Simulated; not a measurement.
# Pr4Se6, PBE: a self-consistent calculation at fixed positions

Program: an electronic-structure code (development build), plane waves with its own PAW datasets. The cell is a known structure type with other elements put in, at an estimated volume. It was generated, and needn't be a real material.

## Input

Lengths are in Å, energies in eV and positions fractional. Keys for the starting density, mixing and convergence are left out.

```yaml
crystal:
  lattice:
    - [7.307502, 0.0, 0.0]
    - [-3.653751, 2.109491, 6.563223]
    - [-3.653751, -6.328482, 0.0]
  atoms:
    - { symbol: Pr, position: [0.70014, 0.05021, 0.35007] }
    - { symbol: Pr, position: [0.29986, 0.44979, 0.14993] }
    - { symbol: Pr, position: [0.29986, 0.94979, 0.64993] }
    - { symbol: Pr, position: [0.70014, 0.55021, 0.85007] }
    - { symbol: Se, position: [0.8026, 0.75, 0.25] }
    - { symbol: Se, position: [0.1974, 0.75, 0.9474] }
    - { symbol: Se, position: [0.5, 0.75, 0.5526] }
    - { symbol: Se, position: [0.1974, 0.25, 0.75] }
    - { symbol: Se, position: [0.8026, 0.25, 0.0526] }
    - { symbol: Se, position: [0.5, 0.25, 0.4474] }
kpoints:
  mp_grid: { grid: [4, 3, 3], shift: [0.0, 0.5, 0.5] }
magnetization:
  spin_polarized: false
scf:
  occupations: { method: fermi_dirac, width: 0.0495 }
  lower_state_search: "off"
hamiltonian:
  pseudopotentials: { kind: paw }
  xc: pbe
basis:
  ecutwfc: 420
```

## Result

- Free energy: -60567.6183 eV per cell, -6056.7618 eV per atom (its zero depends on the PAW datasets)
- Energy extrapolated to zero smearing: -60567.2461 eV per cell
- Valence electrons: 148
- k-points at the start of the run: 19
- Spin: not polarised

Electrons near each atom are the smooth valence density's integral over a sphere (radii in Å: Pr 1.40, Se 1.40). The spheres may overlap, only waves up to 11 Å⁻¹ are summed, and the values aren't ionic charges.

| Atom | Electrons |
|---|---|
| Pr 1 | 10.39 |
| Pr 2 | 10.39 |
| Pr 3 | 10.39 |
| Pr 4 | 10.39 |
| Se 5 | 15.14 |
| Se 6 | 15.14 |
| Se 7 | 15.14 |
| Se 8 | 15.14 |
| Se 9 | 15.14 |
| Se 10 | 15.14 |

Long-wave Fourier components of the smooth valence density, as the integral over the cell of the density times exp(-iG·r), in electrons:

| h k l | d, Å | Re | Im |
|---|---|---|---|
| 0 1 -1 | 5.324 | -21.6 | 0.00 |
| 1 0 0 | 5.324 | -21.6 | 0.00 |
| 1 -1 -1 | 5.324 | -21.6 | 0.00 |
| 1 1 -1 | 3.885 | -15.4 | 0.00 |
| 1 -2 0 | 3.885 | -15.4 | 0.00 |
| 0 1 1 | 3.885 | -15.4 | 0.00 |
| 2 -1 -1 | 3.654 | -6.94 | 0.00 |
| 1 -1 1 | 3.654 | -6.94 | 0.00 |
| 1 0 -2 | 3.654 | -6.94 | 0.00 |
| 0 2 0 | 3.282 | -48.9 | 0.00 |
| 1 -2 1 | 3.192 | -57.1 | 0.00 |
| 2 0 -1 | 3.192 | -57.1 | 0.00 |
| 2 -2 -1 | 3.192 | 57.0 | 0.00 |
| 1 0 1 | 3.192 | 57.1 | 0.00 |

This state isn't known to be the ground state. Spin polarisation was switched off, and a magnetic state may lie much lower.
